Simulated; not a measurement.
# SbLuRu, a composed functional: a self-consistent calculation at fixed positions

Program: an electronic-structure code (development build), plane waves with its own PAW datasets. The cell is a known structure type with other elements put in, then strained and with its atoms displaced. It was generated, and needn't be a real material.

## Input

Lengths are in Å, energies in eV and positions fractional. Keys for the starting density, mixing and convergence are left out.

```yaml
crystal:
  lattice:
    - [0.015652, 3.198462, 3.228874]
    - [3.197877, -0.053358, 3.297884]
    - [3.070351, 3.139946, 0.074168]
  atoms:
    - { symbol: Sb, position: [0.996479, 0.001761, 0.997398] }
    - { symbol: Lu, position: [0.495095, 0.495579, 0.496437] }
    - { symbol: Ru, position: [0.250822, 0.252019, 0.228567] }
kpoints:
  mp_grid: { grid: [3, 3, 3], shift: [0, 0, 0] }
magnetization:
  spin_polarized: false
scf:
  occupations: { method: fermi_dirac }
hamiltonian:
  pseudopotentials: { kind: paw }
  xc: { preset: r2scan0, exx: 0.053 }
basis:
  ecutwfc: 500
```

## Result

The hybrid ran on the mesh above. Its free energy and density were then corrected to a 5×5×5 mesh, by adding the change that an r2SCAN run showed between the two meshes.

- Free energy: -27133.8112 eV per cell, -9044.6037 eV per atom (its zero depends on the PAW datasets)
- Valence electrons: 56
- k-points at the start of the run: 14
- Spin: not polarised

Electrons near each atom are the smooth valence density's integral over a sphere (radii in Å: Sb 1.40, Lu 1.40, Ru 1.40). The spheres may overlap, only waves up to 11 Å⁻¹ are summed, and the values aren't ionic charges.

| Atom | Electrons |
|---|---|
| Sb 1 | 13.28 |
| Lu 2 | 23.06 |
| Ru 3 | 15.45 |

Long-wave Fourier components of the smooth valence density, as its integral over the cell times exp(-iG·r), in electrons:

| h k l | d, Å | Re | Im |
|---|---|---|---|
| 0 1 0 | 3.771 | -8.96 | -12.3 |
| 1 1 1 | 3.686 | -10.1 | 10.1 |
| 1 0 0 | 3.663 | -8.82 | -11.8 |
| 0 0 1 | 3.572 | -7.20 | -11.4 |
| 1 1 0 | 3.224 | 16.9 | 1.34 |
| 1 0 1 | 3.194 | 16.9 | -0.03 |
| 0 1 1 | 3.123 | 16.7 | -0.30 |
| 1 2 1 | 2.295 | 28.1 | 2.40 |
| 1 -1 0 | 2.274 | 27.9 | 0.32 |
| 2 1 1 | 2.272 | 27.8 | 2.70 |
| 0 1 -1 | 2.266 | 27.8 | -1.14 |
| 1 1 2 | 2.194 | 26.6 | 3.36 |
| 1 0 -1 | 2.194 | 26.8 | -0.78 |
| 1 2 0 | 1.967 | -6.43 | 4.47 |

This state isn't known to be the ground state.
